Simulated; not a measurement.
# NaCl, r2SCAN: a self-consistent calculation at fixed positions

Program: an electronic-structure code (development build), plane waves with its own PAW datasets. The cell matches entry 4320809 of the Crystallography Open Database, at 1.034 times its volume per atom.

## Input

Lengths are in Å, energies in eV and positions fractional. Keys for the starting density, mixing and convergence are left out.

```yaml
crystal:
  lattice:
    - [0.0, 2.863896, 2.863896]
    - [2.863896, 0.0, 2.863896]
    - [2.863896, 2.863896, 0.0]
  atoms:
    - { symbol: Na, position: [0.0, 0.0, 0.0] }
    - { symbol: Cl, position: [0.5, 0.5, 0.5] }
kpoints:
  mp_grid: { grid: [5, 5, 5], shift: [0.0, 0.0, 0.0] }
magnetization:
  spin_polarized: false
scf:
  occupations: { method: fermi_dirac }
  lower_state_search: "off"
hamiltonian:
  pseudopotentials: { kind: paw }
  xc: r2scan
basis:
  ecutwfc: 500
```

## Result

- Free energy: -2576.3131 eV per cell, -1288.1565 eV per atom (its zero depends on the PAW datasets)
- Energy extrapolated to zero smearing: -2576.3131 eV per cell
- Valence electrons: 16
- k-points at the start of the run: 10
- Spin: not polarised

Electrons near each atom are the smooth valence density's integral over a sphere (radii in Å: Na 1.40, Cl 1.28). The spheres may overlap, only waves up to 11 Å⁻¹ are summed, and the values aren't ionic charges.

| Atom | Electrons |
|---|---|
| Na 1 | 8.21 |
| Cl 2 | 6.25 |

Long-wave Fourier components of the smooth valence density, as its integral over the cell times exp(-iG·r), in electrons:

| h k l | d, Å | Re | Im |
|---|---|---|---|
| 0 1 0 | 3.307 | 2.85 | 0.00 |
| 1 0 0 | 3.307 | 2.85 | 0.00 |
| 1 1 1 | 3.307 | 2.85 | 0.00 |
| 0 0 1 | 3.307 | 2.85 | 0.00 |
| 0 1 1 | 2.864 | 9.84 | 0.00 |
| 1 0 1 | 2.864 | 9.84 | 0.00 |
| 1 1 0 | 2.864 | 9.84 | 0.00 |
| 1 1 2 | 2.025 | 6.81 | 0.00 |
| 1 2 1 | 2.025 | 6.81 | 0.00 |
| 1 -1 0 | 2.025 | 6.81 | 0.00 |
| 2 1 1 | 2.025 | 6.81 | 0.00 |
| 0 1 -1 | 2.025 | 6.81 | 0.00 |
| 1 0 -1 | 2.025 | 6.81 | 0.00 |
| 0 1 2 | 1.727 | 4.03 | 0.00 |

This state isn't known to be the ground state.
